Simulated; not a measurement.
# Pb2F2Br2Ce2Si2Os2, PBE: a self-consistent calculation at fixed positions

Program: an electronic-structure code (development build), plane waves with its own PAW datasets. The cell is a stack of two films. It was generated, and needn't be a real material.

## Input

Lengths are in Å, energies in eV and positions fractional. Keys for the starting density, mixing and convergence are left out.

```yaml
crystal:
  lattice:
    - [7.314942, -0.063819, 0.117342]
    - [0.036619, -4.269499, 0.085146]
    - [0.147425, -0.186432, 9.378287]
  atoms:
    - { symbol: Pb, position: [0.639236, 0.149862, 0.119237] }
    - { symbol: Pb, position: [0.251835, 0.641291, 0.361898] }
    - { symbol: F, position: [0.460775, 0.611577, 0.12006] }
    - { symbol: F, position: [0.454594, 0.159494, 0.385291] }
    - { symbol: Br, position: [0.103445, 0.192874, 0.104509] }
    - { symbol: Br, position: [0.77534, 0.628706, 0.36111] }
    - { symbol: Ce, position: [0.913717, 0.075985, 0.639247] }
    - { symbol: Ce, position: [0.577004, 0.544643, 0.842557] }
    - { symbol: Si, position: [0.399248, 0.107128, 0.644262] }
    - { symbol: Si, position: [0.072293, 0.568704, 0.861885] }
    - { symbol: Os, position: [0.232937, 0.049748, 0.850174] }
    - { symbol: Os, position: [0.239501, 0.564019, 0.651703] }
kpoints:
  mp_grid: { grid: [3, 4, 2], shift: [0.0, 0.0, 0.5] }
magnetization:
  spin_polarized: false
scf:
  occupations: { method: fermi_dirac }
  lower_state_search: "off"
hamiltonian:
  pseudopotentials: { kind: paw }
  xc: pbe
basis:
  ecutwfc: 420
```

## Result

- Free energy: -68188.7234 eV per cell, -5682.3936 eV per atom (its zero depends on the PAW datasets)
- Energy extrapolated to zero smearing: -68188.3745 eV per cell
- Valence electrons: 120
- k-points at the start of the run: 12
- Spin: not polarised

Electrons near each atom are the smooth valence density's integral over a sphere (radii in Å: Pb 1.40, F 0.96, Br 1.40, Ce 1.40, Si 1.40, Os 1.40). The spheres may overlap, only waves up to 11 Å⁻¹ are summed, and the values aren't ionic charges.

| Atom | Electrons |
|---|---|
| Pb 1 | 11.82 |
| Pb 2 | 11.86 |
| F 3 | 6.65 |
| F 4 | 6.63 |
| Br 5 | 6.07 |
| Br 6 | 6.01 |
| Ce 7 | 9.26 |
| Ce 8 | 9.32 |
| Si 9 | 3.83 |
| Si 10 | 3.71 |
| Os 11 | 15.05 |
| Os 12 | 15.14 |

Long-wave Fourier components of the smooth valence density, as its integral over the cell times exp(-iG·r), in electrons:

| h k l | d, Å | Re | Im |
|---|---|---|---|
| 0 0 1 | 9.369 | 1.12 | 10.4 |
| 1 0 0 | 7.311 | -12.8 | -26.6 |
| 1 0 1 | 5.854 | 6.52 | 18.9 |
| 1 0 -1 | 5.679 | -22.3 | -4.22 |
| 0 0 2 | 4.685 | -13.0 | -0.35 |
| 0 1 0 | 4.266 | -3.86 | -3.14 |
| 1 0 2 | 4.002 | 10.0 | 2.18 |
| 0 1 1 | 3.942 | 8.44 | -6.61 |
| 1 0 -2 | 3.890 | -10.2 | 10.2 |
| 0 1 -1 | 3.826 | 8.21 | -11.2 |
| 1 1 0 | 3.712 | 14.9 | 7.00 |
| 1 -1 0 | 3.659 | -1.93 | 5.22 |
| 2 0 0 | 3.656 | -16.2 | -8.07 |
| 1 1 1 | 3.511 | 10.4 | -14.3 |

This state isn't known to be the ground state.
